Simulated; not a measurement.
# Mo4S8Si, PBEsol: a self-consistent calculation at fixed positions

Program: an electronic-structure code (development build), plane waves with its own PAW datasets. The cell is a known structure type with other elements put in, at an estimated volume. It was generated, and needn't be a real material.

## Input

Lengths are in Å, energies in eV and positions fractional. Keys for the starting density, mixing and convergence are left out.

```yaml
crystal:
  lattice:
    - [0.0, 4.80925, 4.80925]
    - [4.80925, 0.0, 4.80925]
    - [4.80925, 4.80925, 0.0]
  atoms:
    - { symbol: Mo, position: [0.3974, 0.3974, 0.3974] }
    - { symbol: Mo, position: [0.8078, 0.3974, 0.3974] }
    - { symbol: Mo, position: [0.3974, 0.3974, 0.8078] }
    - { symbol: Mo, position: [0.3974, 0.8078, 0.3974] }
    - { symbol: S, position: [0.6343, 0.6343, 0.6343] }
    - { symbol: S, position: [0.0971, 0.6343, 0.6343] }
    - { symbol: S, position: [0.6343, 0.6343, 0.0971] }
    - { symbol: S, position: [0.6343, 0.0971, 0.6343] }
    - { symbol: S, position: [0.135, 0.135, 0.135] }
    - { symbol: S, position: [0.595, 0.135, 0.135] }
    - { symbol: S, position: [0.135, 0.135, 0.595] }
    - { symbol: S, position: [0.135, 0.595, 0.135] }
    - { symbol: Si, position: [0.0, 0.0, 0.0] }
kpoints:
  mp_grid: { grid: [3, 3, 3], shift: [0.0, 0.0, 0.0] }
magnetization:
  spin_polarized: false
scf:
  occupations: { method: tetrahedron }
  lower_state_search: "off"
hamiltonian:
  pseudopotentials: { kind: paw }
  xc: pbesol
basis:
  ecutwfc: 420
```

## Result

- Free energy: -27301.2448 eV per cell, -2100.0958 eV per atom (its zero depends on the PAW datasets)
- Valence electrons: 108
- k-points at the start of the run: 4
- Spin: not polarised

Electrons near each atom are the smooth valence density's integral over a sphere (radii in Å: Mo 1.40, S 1.32, Si 1.40). The spheres may overlap, only waves up to 11 Å⁻¹ are summed, and the values aren't ionic charges.

| Atom | Electrons |
|---|---|
| Mo 1 | 13.08 |
| Mo 2 | 13.08 |
| Mo 3 | 13.08 |
| Mo 4 | 13.08 |
| S 5 | 5.63 |
| S 6 | 5.63 |
| S 7 | 5.63 |
| S 8 | 5.63 |
| S 9 | 5.47 |
| S 10 | 5.47 |
| S 11 | 5.47 |
| S 12 | 5.47 |
| Si 13 | 3.55 |

Long-wave Fourier components of the smooth valence density, as its integral over the cell times exp(-iG·r), in electrons:

| h k l | d, Å | Re | Im |
|---|---|---|---|
| 0 0 1 | 5.553 | -21.2 | -9.97 |
| 0 1 0 | 5.553 | -21.2 | -9.97 |
| 1 0 0 | 5.553 | -21.2 | -9.97 |
| 1 1 1 | 5.553 | -21.2 | 9.97 |
| 0 1 1 | 4.809 | 10.3 | 0.00 |
| 1 0 1 | 4.809 | 10.3 | 0.00 |
| 1 1 0 | 4.809 | 10.3 | 0.00 |
| 0 1 -1 | 3.401 | 4.35 | 0.00 |
| 1 0 -1 | 3.401 | 4.35 | 0.00 |
| 1 1 2 | 3.401 | 4.35 | 0.00 |
| 1 2 1 | 3.401 | 4.35 | 0.00 |
| 1 -1 0 | 3.401 | 4.35 | 0.00 |
| 2 1 1 | 3.401 | 4.35 | 0.00 |
| 0 1 2 | 2.900 | 7.58 | -10.0 |

This state isn't known to be the ground state.
